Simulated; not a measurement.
# PrO6C3H3B, r2SCAN: a self-consistent calculation at fixed positions

Program: an electronic-structure code (development build), plane waves with its own PAW datasets. The cell is a crystal's, with a point defect. It was generated, and needn't be a real material.

## Input

Lengths are in Å, energies in eV and positions fractional. Keys for the starting density, mixing and convergence are left out.

```yaml
crystal:
  lattice:
    - [5.387495, 3.112035, 1.481775]
    - [-5.393125, 3.197457, 1.310986]
    - [0.071164, -6.303754, 1.383454]
  atoms:
    - { symbol: Pr, position: [0.476083, 0.466195, 0.476265] }
    - { symbol: O, position: [0.367098, 0.372924, 0.774306] }
    - { symbol: O, position: [0.779823, 0.386021, 0.379443] }
    - { symbol: O, position: [0.369202, 0.765649, 0.372204] }
    - { symbol: O, position: [0.0689, 0.072071, 0.815269] }
    - { symbol: O, position: [0.824503, 0.079996, 0.079279] }
    - { symbol: O, position: [0.078, 0.824015, 0.070348] }
    - { symbol: C, position: [0.09564, 0.091472, 0.635168] }
    - { symbol: C, position: [0.642972, 0.099375, 0.098407] }
    - { symbol: C, position: [0.098226, 0.636343, 0.096312] }
    - { symbol: H, position: [0.858043, 0.863674, 0.353483] }
    - { symbol: H, position: [0.350725, 0.876666, 0.865417] }
    - { symbol: H, position: [0.872459, 0.346941, 0.869087] }
    - { symbol: B, position: [0.896489, 0.548773, 0.253863] }
kpoints:
  mp_grid: { grid: [5, 5, 5], shift: [0.5, 0.5, 0.5] }
magnetization:
  spin_polarized: false
scf:
  occupations: { method: fermi_dirac }
  lower_state_search: standard
hamiltonian:
  pseudopotentials: { kind: paw }
  xc: r2scan
basis:
  ecutwfc: 500
```

## Result

- Free energy: -11315.1769 eV per cell, -808.2269 eV per atom (its zero depends on the PAW datasets)
- Energy extrapolated to zero smearing: -11314.9665 eV per cell
- Valence electrons: 67
- k-points at the start of the run: 63
- Spin: not polarised

Electrons near each atom are the smooth valence density's integral over a sphere (radii in Å: Pr 1.40, O 0.95, C 1.06, H 0.66, B 1.15). The spheres may overlap, only waves up to 11 Å⁻¹ are summed, and the values aren't ionic charges.

| Atom | Electrons |
|---|---|
| Pr 1 | 10.22 |
| O 2 | 5.91 |
| O 3 | 5.96 |
| O 4 | 5.89 |
| O 5 | 5.94 |
| O 6 | 5.97 |
| O 7 | 5.90 |
| C 8 | 5.29 |
| C 9 | 5.35 |
| C 10 | 5.08 |
| H 11 | 0.89 |
| H 12 | 0.83 |
| H 13 | 0.87 |
| B 14 | 2.48 |

Long-wave Fourier components of the smooth valence density, as its integral over the cell times exp(-iG·r), in electrons:

| h k l | d, Å | Re | Im |
|---|---|---|---|
| 0 1 -1 | 5.480 | 6.97 | -2.23 |
| 1 0 -1 | 5.405 | 6.08 | 1.43 |
| 1 -1 0 | 5.388 | 6.44 | -2.12 |
| 1 0 0 | 3.850 | 2.68 | -3.03 |
| 0 0 1 | 3.815 | 0.54 | -5.20 |
| 0 1 0 | 3.781 | -1.05 | -3.43 |
| 1 -1 1 | 3.166 | -5.88 | 16.8 |
| 1 1 -2 | 3.152 | -5.90 | 2.47 |
| 1 -2 1 | 3.142 | -6.80 | -0.43 |
| 1 1 -1 | 3.134 | -3.49 | 13.9 |
| 2 -1 -1 | 3.100 | -7.11 | -2.04 |
| 1 -1 -1 | 3.063 | -3.70 | -15.5 |
| 0 2 -2 | 2.740 | 13.3 | 1.70 |
| 2 -1 0 | 2.733 | -2.63 | -12.8 |

This state isn't known to be the ground state.
